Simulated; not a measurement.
# Tm3CGa2Mn3, BLYP: a self-consistent calculation at fixed positions

Program: an electronic-structure code (development build), plane waves with its own PAW datasets. The cell is disordered. It was generated, and needn't be a real material.

## Input

Lengths are in Å, energies in eV and positions fractional. Keys for the starting density, mixing and convergence are left out.

```yaml
crystal:
  lattice:
    - [6.060267, 0.452846, -0.034618]
    - [0.071628, 6.447191, -0.681082]
    - [1.12098, -0.641598, 4.722421]
  atoms:
    - { symbol: Tm, position: [0.369445, 0.364096, 0.574901] }
    - { symbol: Tm, position: [0.83337, 0.544929, 0.793701] }
    - { symbol: Tm, position: [0.602599, 0.887595, 0.517988] }
    - { symbol: C, position: [0.111637, 0.763584, 0.562744] }
    - { symbol: Ga, position: [0.100511, 0.327734, 0.165375] }
    - { symbol: Ga, position: [0.129032, 0.881722, 0.006151] }
    - { symbol: Mn, position: [0.370112, 0.611705, 0.150025] }
    - { symbol: Mn, position: [0.749686, 0.085185, 0.037215] }
    - { symbol: Mn, position: [0.010953, 0.094123, 0.526325] }
kpoints:
  mp_grid: { grid: [3, 3, 4], shift: [0.0, 0.0, 0.0] }
magnetization:
  spin_polarized: false
scf:
  occupations: { method: fermi_dirac }
  lower_state_search: "off"
hamiltonian:
  pseudopotentials: { kind: paw }
  xc: blyp
basis:
  ecutwfc: 420
```

## Result

- Free energy: -58354.0044 eV per cell, -6483.7783 eV per atom (its zero depends on the PAW datasets)
- Energy extrapolated to zero smearing: -58353.3302 eV per cell
- Valence electrons: 144
- k-points at the start of the run: 19
- Spin: not polarised

Electrons near each atom are the smooth valence density's integral over a sphere (radii in Å: Tm 1.40, C 1.06, Ga 1.40, Mn 1.40). The spheres may overlap, only waves up to 11 Å⁻¹ are summed, and the values aren't ionic charges.

| Atom | Electrons |
|---|---|
| Tm 1 | 20.98 |
| Tm 2 | 20.99 |
| Tm 3 | 20.95 |
| C 4 | 3.48 |
| Ga 5 | 12.11 |
| Ga 6 | 12.21 |
| Mn 7 | 14.44 |
| Mn 8 | 14.20 |
| Mn 9 | 14.45 |

Long-wave Fourier components of the smooth valence density, as its integral over the cell times exp(-iG·r), in electrons:

| h k l | d, Å | Re | Im |
|---|---|---|---|
| 0 1 0 | 6.247 | -1.60 | -1.10 |
| 1 0 0 | 5.878 | 4.30 | 0.14 |
| 0 0 1 | 4.626 | -9.97 | 9.39 |
| 1 1 0 | 4.620 | -2.27 | 6.02 |
| 0 1 -1 | 4.274 | -5.42 | 17.1 |
| 1 0 1 | 4.152 | 0.92 | 7.53 |
| 1 -1 0 | 4.008 | 14.7 | 25.6 |
| 1 -1 1 | 3.682 | 8.65 | -9.00 |
| 0 1 1 | 3.335 | -10.0 | -2.79 |
| 1 0 -1 | 3.274 | 36.5 | 0.12 |
| 1 1 1 | 3.270 | 25.1 | -19.8 |
| 1 1 -1 | 3.268 | 17.8 | 10.5 |
| 0 2 0 | 3.124 | 18.0 | 11.0 |
| 0 2 -1 | 2.961 | 8.16 | -37.8 |

This state isn't known to be the ground state.
